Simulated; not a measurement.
# Bi4PdS7, a composed functional: a self-consistent calculation at fixed positions

Program: an electronic-structure code (development build), plane waves with its own PAW datasets. The cell is a known structure type with other elements put in, then strained and with its atoms displaced. It was generated, and needn't be a real material.

## Input

Lengths are in Å, energies in eV and positions fractional. Keys for the starting density, mixing and convergence are left out.

```yaml
crystal:
  lattice:
    - [-0.014149, 3.859626, -0.15305]
    - [6.496537, -1.952567, 0.031536]
    - [3.066526, 0.43121, -11.296273]
  atoms:
    - { symbol: Bi, position: [0.146225, 0.228387, 0.087793] }
    - { symbol: Bi, position: [0.848148, 0.707908, 0.933666] }
    - { symbol: Bi, position: [0.301413, 0.615413, 0.330094] }
    - { symbol: Bi, position: [0.72418, 0.396682, 0.649256] }
    - { symbol: Pd, position: [0.014813, 0.991947, 0.527567] }
    - { symbol: S, position: [0.008354, 0.930879, 0.308809] }
    - { symbol: S, position: [0.996408, 0.050172, 0.677445] }
    - { symbol: S, position: [0.310266, 0.541543, 0.85442] }
    - { symbol: S, position: [0.74274, 0.488922, 0.163865] }
    - { symbol: S, position: [0.343483, 0.695235, 0.556434] }
    - { symbol: S, position: [0.66964, 0.303787, 0.462637] }
    - { symbol: S, position: [0.454276, 0.011439, 0.011896] }
kpoints:
  mp_grid: { grid: [5, 3, 2], shift: [0.5, 0.5, 0.5] }
magnetization:
  spin_polarized: false
scf:
  occupations: { method: fermi_dirac }
  lower_state_search: "off"
hamiltonian:
  pseudopotentials: { kind: paw }
  xc: { exchange: r2scan, correlation: pbe }
basis:
  ecutwfc: 500
```

## Result

- Free energy: -62964.9865 eV per cell, -5247.0822 eV per atom (its zero depends on the PAW datasets)
- Energy extrapolated to zero smearing: -62964.9602 eV per cell
- Valence electrons: 120
- k-points at the start of the run: 15
- Spin: not polarised

Electrons near each atom are the smooth valence density's integral over a sphere (radii in Å: Bi 1.40, Pd 1.40, S 1.32). The spheres may overlap, only waves up to 11 Å⁻¹ are summed, and the values aren't ionic charges.

| Atom | Electrons |
|---|---|
| Bi 1 | 12.69 |
| Bi 2 | 12.73 |
| Bi 3 | 12.57 |
| Bi 4 | 12.74 |
| Pd 5 | 17.65 |
| S 6 | 5.31 |
| S 7 | 6.03 |
| S 8 | 5.44 |
| S 9 | 5.34 |
| S 10 | 5.35 |
| S 11 | 5.41 |
| S 12 | 5.39 |

Long-wave Fourier components of the smooth valence density, as its integral over the cell times exp(-iG·r), in electrons:

| h k l | d, Å | Re | Im |
|---|---|---|---|
| 0 0 1 | 11.248 | -10.7 | -0.01 |
| 0 1 0 | 6.249 | -3.53 | 2.32 |
| 0 1 1 | 6.221 | -6.83 | 1.15 |
| 0 0 2 | 5.624 | 20.8 | -10.4 |
| 0 1 -1 | 4.928 | -8.78 | -0.28 |
| 0 1 2 | 4.887 | -10.1 | -8.87 |
| 0 0 3 | 3.749 | 8.01 | 11.9 |
| 0 1 -2 | 3.712 | 42.1 | 6.83 |
| 1 -1 0 | 3.709 | 18.2 | -5.78 |
| 0 1 3 | 3.683 | -31.9 | 2.96 |
| 1 0 0 | 3.651 | 18.2 | -1.41 |
| 1 0 1 | 3.641 | -19.4 | 1.03 |
| 1 -1 -1 | 3.527 | -7.54 | -1.54 |
| 1 -1 1 | 3.518 | 12.0 | -0.35 |

This state isn't known to be the ground state.
